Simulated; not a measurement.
# N2Ag2O2C2Au, PBE: a self-consistent calculation at fixed positions

Program: an electronic-structure code (development build), plane waves with its own PAW datasets. The cell is a crystal's, with a point defect. It was generated, and needn't be a real material.

## Input

Lengths are in Å, energies in eV and positions fractional. Keys for the starting density, mixing and convergence are left out.

```yaml
crystal:
  lattice:
    - [5.758155, -0.168721, -0.105026]
    - [-0.196436, 6.451807, 0.101769]
    - [-0.065552, 0.054558, 3.644202]
  atoms:
    - { symbol: "N", position: [0.792455, 0.241692, 0.217663] }
    - { symbol: "N", position: [0.209299, 0.746105, 0.775446] }
    - { symbol: Ag, position: [0.002249, 0.998267, 0.001251] }
    - { symbol: Ag, position: [0.995219, 0.502817, 0.996707] }
    - { symbol: O, position: [0.378859, 0.251491, 0.439005] }
    - { symbol: O, position: [0.62243, 0.751731, 0.543831] }
    - { symbol: C, position: [0.584863, 0.252665, 0.328494] }
    - { symbol: C, position: [0.419728, 0.74845, 0.67412] }
    - { symbol: Au, position: [0.511183, 0.500793, 0.970553] }
kpoints:
  mp_grid: { grid: [3, 3, 5], shift: [0.5, 0.0, 0.0] }
magnetization:
  spin_polarized: false
scf:
  occupations: { method: fermi_dirac }
  lower_state_search: "off"
hamiltonian:
  pseudopotentials: { kind: paw }
  xc: pbe
basis:
  ecutwfc: 420
```

## Result

- Free energy: -30726.6523 eV per cell, -3414.0725 eV per atom (its zero depends on the PAW datasets)
- Energy extrapolated to zero smearing: -30726.6331 eV per cell
- Valence electrons: 87
- k-points at the start of the run: 23
- Spin: not polarised

Electrons near each atom are the smooth valence density's integral over a sphere (radii in Å: N 1.02, Ag 1.40, O 0.95, C 1.06, Au 1.40). The spheres may overlap, only waves up to 11 Å⁻¹ are summed, and the values aren't ionic charges.

| Atom | Electrons |
|---|---|
| N 1 | 5.17 |
| N 2 | 5.19 |
| Ag 3 | 17.89 |
| Ag 4 | 18.09 |
| O 5 | 5.85 |
| O 6 | 5.84 |
| C 7 | 5.13 |
| C 8 | 5.17 |
| Au 9 | 18.16 |

Long-wave Fourier components of the smooth valence density, as its integral over the cell times exp(-iG·r), in electrons:

| h k l | d, Å | Re | Im |
|---|---|---|---|
| 0 1 0 | 6.441 | -16.9 | 0.59 |
| 1 0 0 | 5.748 | 5.78 | 1.53 |
| 1 -1 0 | 4.420 | 11.4 | -1.68 |
| 1 1 0 | 4.168 | 18.3 | -1.03 |
| 0 0 1 | 3.641 | 31.6 | 2.23 |
| 0 2 0 | 3.221 | 18.2 | -0.64 |
| 0 1 1 | 3.210 | -26.0 | -2.70 |
| 0 1 -1 | 3.131 | 1.72 | 3.00 |
| 1 0 -1 | 3.126 | 15.8 | 2.81 |
| 1 0 1 | 3.029 | 28.0 | -0.74 |
| 1 -2 0 | 2.883 | 21.1 | 1.28 |
| 1 -1 -1 | 2.877 | 8.49 | -2.97 |
| 2 0 0 | 2.874 | 32.2 | -1.18 |
| 1 1 -1 | 2.751 | 12.8 | -2.84 |

This state isn't known to be the ground state.
